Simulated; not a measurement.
# Ru2Se2, PBE: a self-consistent calculation at fixed positions

Program: an electronic-structure code (development build), plane waves with its own PAW datasets. The cell is a known structure type with other elements put in, then strained and with its atoms displaced. It was generated, and needn't be a real material.

## Input

Lengths are in Å, energies in eV and positions fractional. Keys for the starting density, mixing and convergence are left out.

```yaml
crystal:
  lattice:
    - [1.912504, 3.276703, -0.051756]
    - [-1.882741, 3.259519, 0.020985]
    - [-0.106235, -0.025946, 5.398113]
  atoms:
    - { symbol: Ru, position: [0.002942, 0.99546, 0.998679] }
    - { symbol: Ru, position: [0.989073, 0.002192, 0.491607] }
    - { symbol: Se, position: [0.339185, 0.326259, 0.246708] }
    - { symbol: Se, position: [0.669356, 0.663577, 0.747626] }
kpoints:
  mp_grid: { grid: [6, 6, 4], shift: [0.0, 0.5, 0.0] }
magnetization:
  spin_polarized: false
scf:
  occupations: { method: fermi_dirac }
  lower_state_search: "off"
hamiltonian:
  pseudopotentials: { kind: paw }
  xc: pbe
basis:
  ecutwfc: 420
```

## Result

- Free energy: -22695.2213 eV per cell, -5673.8053 eV per atom (its zero depends on the PAW datasets)
- Energy extrapolated to zero smearing: -22695.1677 eV per cell
- Valence electrons: 64
- k-points at the start of the run: 72
- Spin: not polarised

Electrons near each atom are the smooth valence density's integral over a sphere (radii in Å: Ru 1.40, Se 1.40). The spheres may overlap, only waves up to 11 Å⁻¹ are summed, and the values aren't ionic charges.

| Atom | Electrons |
|---|---|
| Ru 1 | 15.32 |
| Ru 2 | 15.33 |
| Se 3 | 15.30 |
| Se 4 | 15.25 |

Long-wave Fourier components of the smooth valence density, as its integral over the cell times exp(-iG·r), in electrons:

| h k l | d, Å | Re | Im |
|---|---|---|---|
| 0 0 1 | 5.395 | 0.10 | -0.60 |
| 1 0 0 | 3.293 | 9.24 | 0.85 |
| 0 1 0 | 3.268 | 9.64 | -0.21 |
| 1 1 0 | 3.268 | 9.32 | 0.62 |
| 1 0 -1 | 2.860 | 18.0 | -1.20 |
| 0 1 1 | 2.832 | -18.2 | -0.93 |
| 1 1 -1 | 2.807 | -17.9 | 0.23 |
| 1 1 1 | 2.784 | 17.8 | -0.41 |
| 1 0 1 | 2.764 | -17.6 | -1.03 |
| 0 1 -1 | 2.760 | 17.8 | 1.04 |
| 0 0 2 | 2.697 | -2.67 | 0.36 |
| 1 0 -2 | 2.127 | 21.3 | -0.98 |
| 0 1 2 | 2.110 | 20.5 | 1.40 |
| 1 1 -2 | 2.090 | 20.5 | -0.60 |

This state isn't known to be the ground state.
